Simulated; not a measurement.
# F3CsNi, ωPBEh: a self-consistent calculation at fixed positions

Program: an electronic-structure code (development build), plane waves with its own PAW datasets. The cell is a known structure type with other elements put in, at an estimated volume. It was generated, and needn't be a real material.

## Input

Lengths are in Å, energies in eV and positions fractional. Keys for the starting density, mixing and convergence are left out.

```yaml
crystal:
  lattice:
    - [4.30821342, 0.0, 0.0]
    - [0.0, 4.30821342, 0.0]
    - [0.0, 0.0, 4.30821342]
  atoms:
    - { symbol: F, position: [0.5, 0.0, 0.0] }
    - { symbol: F, position: [0.0, 0.5, 0.0] }
    - { symbol: F, position: [0.0, 0.0, 0.5] }
    - { symbol: Cs, position: [0.5, 0.5, 0.5] }
    - { symbol: Ni, position: [0.0, 0.0, 0.0], spin: 2.0 }
kpoints:
  mp_grid: { grid: [4, 4, 4], shift: [0, 0, 0] }
magnetization:
  spin_polarized: true
scf:
  occupations: { method: fermi_dirac }
hamiltonian:
  pseudopotentials: { kind: paw }
  xc: wpbeh
basis:
  ecutwfc: 420
```

## Result

- Free energy: -13939.4243 eV per cell, -2787.8849 eV per atom (its zero depends on the PAW datasets)
- Energy extrapolated to zero smearing: -13939.4243 eV per cell
- Valence electrons: 48
- k-points at the start of the run: 10
- Spin: collinear
- Total spin moment of the cell: about 2.0 μB

Electrons near each atom are the smooth valence density's integral over a sphere (radii in Å: F 0.96, Cs 1.40, Ni 1.38). The spheres may overlap, only waves up to 11 Å⁻¹ are summed, and the values aren't ionic charges. The spin moments are the program's own, from other spheres that don't overlap.

| Atom | Electrons | Spin moment, μB |
|---|---|---|
| F 1 | 6.73 | 0.05 |
| F 2 | 6.73 | 0.05 |
| F 3 | 6.73 | 0.05 |
| Cs 4 | 6.79 | 0.00 |
| Ni 5 | 16.86 | 1.81 |

Long-wave Fourier components of the smooth valence density, as the integral over the cell of the density times exp(-iG·r), in electrons:

| h k l | d, Å | Re | Im |
|---|---|---|---|
| 0 0 1 | 4.308 | 16.3 | 0.00 |
| 0 1 0 | 4.308 | 16.3 | 0.00 |
| 1 0 0 | 4.308 | 16.3 | 0.00 |
| 0 1 1 | 3.046 | 10.9 | 0.00 |
| 0 1 -1 | 3.046 | 10.9 | 0.00 |
| 1 0 1 | 3.046 | 10.9 | 0.00 |
| 1 0 -1 | 3.046 | 10.9 | 0.00 |
| 1 1 0 | 3.046 | 10.9 | 0.00 |
| 1 -1 0 | 3.046 | 10.9 | 0.00 |
| 1 1 1 | 2.487 | -4.38 | 0.00 |
| 1 1 -1 | 2.487 | -4.38 | 0.00 |
| 1 -1 1 | 2.487 | -4.38 | 0.00 |
| 1 -1 -1 | 2.487 | -4.38 | 0.00 |
| 0 0 2 | 2.154 | 25.0 | 0.00 |

This state isn't known to be the ground state.
